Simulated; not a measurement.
# B, a composed functional: a self-consistent calculation at fixed positions

Program: an electronic-structure code (development build), plane waves with its own PAW datasets. The system is an isolated atom, molecule or cluster in a periodic box.

## Input

Lengths are in Å, energies in eV and positions fractional. Keys for the starting density, mixing and convergence are left out.

```yaml
crystal:
  lattice:
    - [8.742096, 0.0, 0.0]
    - [0.0, 8.298525, 0.0]
    - [0.0, 0.0, 8.289486]
  atoms:
    - { symbol: B, position: [0.699165, 0.958578, 0.934096] }
kpoints:
  mp_grid: { grid: [1, 1, 1], shift: [0.0, 0.0, 0.0] }
magnetization:
  spin_polarized: false
scf:
  occupations: { method: fermi_dirac }
  lower_state_search: "off"
hamiltonian:
  pseudopotentials: { kind: paw }
  xc: { exchange: { rpw86: 0.47, slater: 0.53 }, correlation: pbe }
basis:
  ecutwfc: 420
```

## Result

- Free energy: -144.6659 eV per cell, -144.6659 eV per atom (its zero depends on the PAW datasets)
- Energy extrapolated to zero smearing: -144.5308 eV per cell
- Valence electrons: 3
- k-points at the start of the run: 1
- Spin: not polarised

Electrons near each atom are the smooth valence density's integral over a sphere (radii in Å: B 1.15). The spheres may overlap, only waves up to 11 Å⁻¹ are summed, and the values aren't ionic charges.

| Atom | Electrons |
|---|---|
| B 1 | 1.87 |

Long-wave Fourier components of the smooth valence density, as its integral over the cell times exp(-iG·r), in electrons:

| h k l | d, Å | Re | Im |
|---|---|---|---|
| 1 0 0 | 8.742 | -0.83 | 2.51 |
| 0 1 0 | 8.299 | 2.52 | 0.67 |
| 0 0 1 | 8.290 | 2.39 | 1.05 |
| 1 1 0 | 6.019 | -1.27 | 1.94 |
| 1 -1 0 | 6.019 | -0.14 | 2.31 |
| 1 0 1 | 6.015 | -1.55 | 1.72 |
| 1 0 -1 | 6.015 | 0.22 | 2.30 |
| 0 1 1 | 5.865 | 1.78 | 1.43 |
| 0 1 -1 | 5.865 | 2.26 | -0.35 |
| 1 1 1 | 4.870 | -1.70 | 1.11 |
| 1 1 -1 | 4.870 | -0.34 | 2.00 |
| 1 -1 1 | 4.870 | -0.93 | 1.81 |
| 1 -1 -1 | 4.870 | 0.71 | 1.91 |
| 2 0 0 | 4.371 | -1.49 | -1.11 |

This state isn't known to be the ground state.
